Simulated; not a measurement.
# Pr2Fe2O2As2, PBE: a self-consistent calculation at fixed positions

Program: an electronic-structure code (development build), plane waves with its own PAW datasets. The cell is strained, with displaced atoms. It was generated, and needn't be a real material.

## Input

Lengths are in Å, energies in eV and positions fractional. Keys for the starting density, mixing and convergence are left out.

```yaml
crystal:
  lattice:
    - [3.948176, -0.02683, 0.006131]
    - [-0.02683, 3.947478, 0.031316]
    - [0.013224, 0.067544, 8.526308]
  atoms:
    - { symbol: Pr, position: [0.250735, 0.236679, 0.144847] }
    - { symbol: Pr, position: [0.769232, 0.733176, 0.86282] }
    - { symbol: Fe, position: [0.743859, 0.263766, 0.51159] }
    - { symbol: Fe, position: [0.227719, 0.769616, 0.479224] }
    - { symbol: O, position: [0.774892, 0.245534, 0.010007] }
    - { symbol: O, position: [0.247733, 0.761785, 0.991544] }
    - { symbol: As, position: [0.224362, 0.273496, 0.640365] }
    - { symbol: As, position: [0.757889, 0.721013, 0.342402] }
kpoints:
  mp_grid: { grid: [5, 5, 2], shift: [0.5, 0.0, 0.5] }
magnetization:
  spin_polarized: false
scf:
  occupations: { method: fermi_dirac }
  lower_state_search: "off"
hamiltonian:
  pseudopotentials: { kind: paw }
  xc: pbe
basis:
  ecutwfc: 420
```

## Result

- Free energy: -33685.0990 eV per cell, -4210.6374 eV per atom (its zero depends on the PAW datasets)
- Energy extrapolated to zero smearing: -33684.6663 eV per cell
- Valence electrons: 100
- k-points at the start of the run: 25
- Spin: not polarised

Electrons near each atom are the smooth valence density's integral over a sphere (radii in Å: Pr 1.40, Fe 1.40, O 0.95, As 1.40). The spheres may overlap, only waves up to 11 Å⁻¹ are summed, and the values aren't ionic charges.

| Atom | Electrons |
|---|---|
| Pr 1 | 10.52 |
| Pr 2 | 10.54 |
| Fe 3 | 16.06 |
| Fe 4 | 16.01 |
| O 5 | 5.73 |
| O 6 | 5.72 |
| As 7 | 14.48 |
| As 8 | 14.46 |

Long-wave Fourier components of the smooth valence density, as its integral over the cell times exp(-iG·r), in electrons:

| h k l | d, Å | Re | Im |
|---|---|---|---|
| 0 0 1 | 8.525 | -21.1 | -2.20 |
| 0 0 2 | 4.263 | 26.2 | 0.80 |
| 1 0 0 | 3.948 | 5.58 | 0.14 |
| 0 1 0 | 3.947 | -3.03 | -0.14 |
| 0 1 1 | 3.603 | 11.0 | 0.47 |
| 1 0 1 | 3.587 | 3.75 | 2.16 |
| 1 0 -1 | 3.578 | -6.44 | -0.43 |
| 0 1 -1 | 3.560 | -6.85 | 2.24 |
| 0 1 2 | 2.919 | -32.8 | -2.48 |
| 1 0 2 | 2.901 | -22.1 | -1.27 |
| 1 0 -2 | 2.892 | 24.6 | -1.19 |
| 0 1 -2 | 2.873 | 35.8 | -1.11 |
| 0 0 3 | 2.842 | -3.49 | 1.69 |
| 1 -1 0 | 2.810 | -1.58 | -4.74 |

This state isn't known to be the ground state.
